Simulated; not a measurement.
# Mo2K4O8, PBEsol: a self-consistent calculation at fixed positions

Program: an electronic-structure code (development build), plane waves with its own PAW datasets. The cell is disordered. It was generated, and needn't be a real material.

## Input

Lengths are in Å, energies in eV and positions fractional. Keys for the starting density, mixing and convergence are left out.

```yaml
crystal:
  lattice:
    - [6.820127, 0.581491, -0.226022]
    - [-0.263504, 6.751404, 0.459058]
    - [0.883381, 0.887702, 6.349848]
  atoms:
    - { symbol: Mo, position: [0.61868, 0.043033, 0.780582] }
    - { symbol: Mo, position: [0.39418, 0.282397, 0.406289] }
    - { symbol: K, position: [0.936998, 0.984824, 0.375204] }
    - { symbol: K, position: [0.816724, 0.511967, 0.195332] }
    - { symbol: K, position: [0.648309, 0.567598, 0.696597] }
    - { symbol: K, position: [0.280569, 0.730312, 0.051275] }
    - { symbol: O, position: [0.041775, 0.491722, 0.819846] }
    - { symbol: O, position: [0.61788, 0.238054, 0.054523] }
    - { symbol: O, position: [0.389776, 0.091828, 0.122586] }
    - { symbol: O, position: [0.379008, 0.834428, 0.420729] }
    - { symbol: O, position: [0.203111, 0.30363, 0.098095] }
    - { symbol: O, position: [0.920015, 0.822195, 0.855105] }
    - { symbol: O, position: [0.074811, 0.352276, 0.594952] }
    - { symbol: O, position: [0.593926, 0.884199, 0.19359] }
kpoints:
  mp_grid: { grid: [3, 3, 3], shift: [0.5, 0.0, 0.0] }
magnetization:
  spin_polarized: false
scf:
  occupations: { method: fermi_dirac, width: 0.0665 }
  lower_state_search: "off"
hamiltonian:
  pseudopotentials: { kind: paw }
  xc: pbesol
basis:
  ecutwfc: 420
```

## Result

- Free energy: -20317.2595 eV per cell, -1451.2328 eV per atom (its zero depends on the PAW datasets)
- Energy extrapolated to zero smearing: -20317.1313 eV per cell
- Valence electrons: 112
- k-points at the start of the run: 14
- Spin: not polarised

Electrons near each atom are the smooth valence density's integral over a sphere (radii in Å: Mo 1.40, K 1.40, O 0.95). The spheres may overlap, only waves up to 11 Å⁻¹ are summed, and the values aren't ionic charges.

| Atom | Electrons |
|---|---|
| Mo 1 | 12.01 |
| Mo 2 | 11.97 |
| K 3 | 7.81 |
| K 4 | 7.86 |
| K 5 | 7.85 |
| K 6 | 7.86 |
| O 7 | 5.21 |
| O 8 | 5.35 |
| O 9 | 5.26 |
| O 10 | 5.25 |
| O 11 | 5.30 |
| O 12 | 5.31 |
| O 13 | 5.26 |
| O 14 | 5.30 |

Long-wave Fourier components of the smooth valence density, as its integral over the cell times exp(-iG·r), in electrons:

| h k l | d, Å | Re | Im |
|---|---|---|---|
| 1 0 0 | 6.801 | -14.3 | 2.09 |
| 0 1 0 | 6.637 | 5.06 | -8.14 |
| 0 0 1 | 6.306 | 6.44 | -6.68 |
| 0 1 1 | 5.093 | -4.24 | 1.38 |
| 1 0 1 | 4.898 | -12.9 | 10.1 |
| 1 1 0 | 4.802 | -20.9 | 10.7 |
| 1 -1 0 | 4.700 | -6.92 | -2.55 |
| 1 0 -1 | 4.392 | 12.2 | -4.04 |
| 1 1 1 | 4.297 | -9.64 | 2.82 |
| 0 1 -1 | 4.184 | 5.34 | 9.94 |
| 1 -1 -1 | 3.887 | -8.10 | 2.41 |
| 1 -1 1 | 3.660 | -21.9 | -8.71 |
| 1 1 -1 | 3.474 | 3.29 | 6.89 |
| 2 0 0 | 3.401 | 4.72 | -0.12 |

This state isn't known to be the ground state.
